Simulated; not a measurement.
# Ba2Si2Zn2, r2SCAN: a self-consistent calculation at fixed positions

Program: an electronic-structure code (development build), plane waves with its own PAW datasets. The cell is disordered. It was generated, and needn't be a real material.

## Input

Lengths are in Å, energies in eV and positions fractional. Keys for the starting density, mixing and convergence are left out.

```yaml
crystal:
  lattice:
    - [6.221027, 0.838269, 0.840029]
    - [0.359175, 5.153043, -0.723849]
    - [0.994405, 0.374227, 5.36416]
  atoms:
    - { symbol: Ba, position: [0.648876, 0.802056, 0.559674] }
    - { symbol: Ba, position: [0.191956, 0.442833, 0.989314] }
    - { symbol: Si, position: [0.48881, 0.325629, 0.353073] }
    - { symbol: Si, position: [0.152828, 0.715192, 0.524098] }
    - { symbol: Zn, position: [0.744336, 0.298708, 0.847006] }
    - { symbol: Zn, position: [0.389649, 0.918535, 0.16267] }
kpoints:
  mp_grid: { grid: [3, 4, 4], shift: [0.5, 0.0, 0.0] }
magnetization:
  spin_polarized: false
scf:
  occupations: { method: gaussian, width: 0.0584 }
  lower_state_search: "off"
hamiltonian:
  pseudopotentials: { kind: paw }
  xc: r2scan
basis:
  ecutwfc: 500
```

## Result

- Free energy: -19857.2268 eV per cell, -3309.5378 eV per atom (its zero depends on the PAW datasets)
- Energy extrapolated to zero smearing: -19857.2239 eV per cell
- Valence electrons: 52
- k-points at the start of the run: 26
- Spin: not polarised

Electrons near each atom are the smooth valence density's integral over a sphere (radii in Å: Ba 1.40, Si 1.40, Zn 1.40). The spheres may overlap, only waves up to 11 Å⁻¹ are summed, and the values aren't ionic charges.

| Atom | Electrons |
|---|---|
| Ba 1 | 7.49 |
| Ba 2 | 7.46 |
| Si 3 | 3.20 |
| Si 4 | 3.24 |
| Zn 5 | 11.03 |
| Zn 6 | 11.28 |

Long-wave Fourier components of the smooth valence density, as the integral over the cell of the density times exp(-iG·r), in electrons:

| h k l | d, Å | Re | Im |
|---|---|---|---|
| 1 0 0 | 5.872 | -11.6 | 0.26 |
| 0 0 1 | 5.147 | 7.51 | 0.86 |
| 0 1 0 | 5.093 | 0.15 | -0.66 |
| 1 0 1 | 4.732 | -13.9 | 1.58 |
| 1 1 0 | 4.320 | -0.65 | -5.70 |
| 0 1 -1 | 3.862 | -10.6 | -1.10 |
| 1 1 1 | 3.569 | -1.11 | 4.52 |
| 1 -1 0 | 3.502 | -15.9 | 1.23 |
| 0 1 1 | 3.418 | 6.26 | -16.6 |
| 1 -1 1 | 3.372 | -12.1 | 0.37 |
| 1 0 -1 | 3.355 | 13.0 | -9.73 |
| 1 1 -1 | 3.098 | 6.88 | -11.0 |
| 2 0 1 | 3.021 | 3.26 | -3.99 |
| 2 0 0 | 2.936 | -9.55 | 1.38 |

This state isn't known to be the ground state.
